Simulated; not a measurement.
# Er3O8Na4, PBE +U: a self-consistent calculation at fixed positions

Program: an electronic-structure code (development build), plane waves with its own PAW datasets. The cell is a crystal's, with a point defect. It was generated, and needn't be a real material.

## Input

Lengths are in Å, energies in eV and positions fractional. Keys for the starting density, mixing and convergence are left out.

```yaml
crystal:
  lattice:
    - [-0.070561, 6.600235, 3.320089]
    - [4.921623, 0.000352, 3.32145]
    - [5.06458, 0.001035, -3.320046]
  atoms:
    - { symbol: Er, position: [0.37523, 0.310484, 0.927436], spin: 3.0 }
    - { symbol: O, position: [0.105862, 0.165613, 0.04012] }
    - { symbol: O, position: [0.10786, 0.713689, 0.586626] }
    - { symbol: O, position: [0.875619, 0.82263, 0.962893] }
    - { symbol: O, position: [0.886627, 0.287738, 0.430184] }
    - { symbol: Na, position: [0.143807, 0.437673, 0.318896] }
    - { symbol: Na, position: [0.870704, 0.587702, 0.651253] }
    - { symbol: O, position: [0.609296, 0.975014, 0.252769] }
    - { symbol: O, position: [0.600369, 0.444469, 0.848852] }
    - { symbol: O, position: [0.381953, 0.042186, 0.75105] }
    - { symbol: O, position: [0.392846, 0.54983, 0.161324] }
    - { symbol: Er, position: [0.111431, 0.948121, 0.784695], spin: -3.0 }
    - { symbol: Er, position: [0.887621, 0.04476, 0.195517], spin: 3.0 }
    - { symbol: Na, position: [0.613382, 0.188091, 0.556356] }
    - { symbol: Na, position: [0.393002, 0.794666, 0.465274] }
kpoints:
  mp_grid: { grid: [3, 4, 4], shift: [0.5, 0.0, 0.0] }
magnetization:
  spin_polarized: true
scf:
  occupations: { method: methfessel_paxton, width: 0.1947 }
hamiltonian:
  pseudopotentials: { kind: paw }
  xc: pbe
  hubbard:
    sites: [{ species: Er, l: f, u_eff: 5.61 }]
    projectors: all-electron-ortho-atomic
basis:
  ecutwfc: 420
```

## Result

- Free energy: -46754.8965 eV per cell, -3116.9931 eV per atom (its zero depends on the PAW datasets)
- Energy extrapolated to zero smearing: -46754.9013 eV per cell
- Valence electrons: 150
- k-points at the start of the run: 26
- Spin: collinear
- Total spin moment of the cell: about -0.1 μB

Electrons near each atom are the smooth valence density's integral over a sphere (radii in Å: Er 1.40, O 0.95, Na 1.40). The spheres may overlap, only waves up to 11 Å⁻¹ are summed, and the values aren't ionic charges. The spin moments are the program's own, from other spheres that don't overlap.

| Atom | Electrons | Spin moment, μB |
|---|---|---|
| Er 1 | 20.17 | 2.92 |
| O 2 | 5.63 | -0.12 |
| O 3 | 5.73 | -0.02 |
| O 4 | 5.51 | -0.44 |
| O 5 | 5.56 | -0.33 |
| Na 6 | 8.39 | 0.00 |
| Na 7 | 8.46 | 0.00 |
| O 8 | 5.59 | -0.38 |
| O 9 | 5.55 | -0.44 |
| O 10 | 5.55 | -0.41 |
| O 11 | 5.45 | -0.66 |
| Er 12 | 20.08 | -2.97 |
| Er 13 | 20.01 | 2.94 |
| Na 14 | 8.39 | 0.00 |
| Na 15 | 8.39 | 0.00 |

Long-wave Fourier components of the smooth valence density, as its integral over the cell times exp(-iG·r), in electrons:

| h k l | d, Å | Re | Im |
|---|---|---|---|
| 1 0 0 | 6.601 | 13.8 | -13.7 |
| 0 0 1 | 5.144 | 11.0 | 9.26 |
| 1 0 -1 | 5.143 | -20.7 | -5.40 |
| 0 1 0 | 5.058 | 22.4 | -15.3 |
| 1 1 0 | 5.058 | 20.8 | 20.0 |
| 0 1 1 | 4.992 | -0.04 | -18.2 |
| 1 1 1 | 3.982 | 11.0 | 12.4 |
| 1 -1 -1 | 3.981 | -11.0 | -10.6 |
| 1 0 1 | 3.457 | 14.0 | -13.8 |
| 2 0 -1 | 3.456 | -14.1 | 13.1 |
| 1 -1 0 | 3.430 | 16.5 | -6.18 |
| 2 1 0 | 3.430 | 10.9 | -6.12 |
| 1 1 -1 | 3.321 | -3.60 | 15.1 |
| 2 0 0 | 3.300 | 12.5 | 15.6 |

This state isn't known to be the ground state. An open f shell has many self-consistent states, and a run often ends in a higher one.
